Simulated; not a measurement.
# RbCaIn3, LDA: a self-consistent calculation at fixed positions

Program: an electronic-structure code (development build), plane waves with its own PAW datasets. The cell is a known structure type with other elements put in, at an estimated volume. It was generated, and needn't be a real material.

## Input

Lengths are in Å, energies in eV and positions fractional. Keys for the starting density, mixing and convergence are left out.

```yaml
crystal:
  lattice:
    - [5.356951, 0.0, 0.0]
    - [0.0, 5.356951, 0.0]
    - [0.0, 0.0, 5.356951]
  atoms:
    - { symbol: Rb, position: [0.0, 0.0, 0.0] }
    - { symbol: Ca, position: [0.5, 0.5, 0.5] }
    - { symbol: In, position: [0.0, 0.5, 0.5] }
    - { symbol: In, position: [0.5, 0.0, 0.5] }
    - { symbol: In, position: [0.5, 0.5, 0.0] }
kpoints:
  mp_grid: { grid: [4, 4, 4], shift: [0.0, 0.0, 0.0] }
magnetization:
  spin_polarized: false
scf:
  occupations: { method: cold, width: 0.0103 }
  lower_state_search: "off"
hamiltonian:
  pseudopotentials: { kind: paw }
  xc: lda
basis:
  ecutwfc: 420
```

## Result

- Free energy: -21312.6748 eV per cell, -4262.5350 eV per atom (its zero depends on the PAW datasets)
- Energy extrapolated to zero smearing: -21312.6747 eV per cell
- Valence electrons: 58
- k-points at the start of the run: 10
- Spin: not polarised

Electrons near each atom are the smooth valence density's integral over a sphere (radii in Å: Rb 1.40, Ca 1.40, In 1.40). The spheres may overlap, only waves up to 11 Å⁻¹ are summed, and the values aren't ionic charges.

| Atom | Electrons |
|---|---|
| Rb 1 | 7.47 |
| Ca 2 | 9.00 |
| In 3 | 11.50 |
| In 4 | 11.50 |
| In 5 | 11.50 |

Long-wave Fourier components of the smooth valence density, as its integral over the cell times exp(-iG·r), in electrons:

| h k l | d, Å | Re | Im |
|---|---|---|---|
| 0 0 1 | 5.357 | -12.0 | 0.00 |
| 0 1 0 | 5.357 | -12.0 | 0.00 |
| 1 0 0 | 5.357 | -12.0 | 0.00 |
| 0 1 1 | 3.788 | 3.02 | 0.00 |
| 0 1 -1 | 3.788 | 3.02 | 0.00 |
| 1 0 1 | 3.788 | 3.02 | 0.00 |
| 1 0 -1 | 3.788 | 3.02 | 0.00 |
| 1 1 0 | 3.788 | 3.02 | 0.00 |
| 1 -1 0 | 3.788 | 3.02 | 0.00 |
| 1 1 1 | 3.093 | 21.7 | 0.00 |
| 1 1 -1 | 3.093 | 21.7 | 0.00 |
| 1 -1 1 | 3.093 | 21.7 | 0.00 |
| 1 -1 -1 | 3.093 | 21.7 | 0.00 |
| 0 0 2 | 2.679 | 28.8 | 0.00 |

This state isn't known to be the ground state.
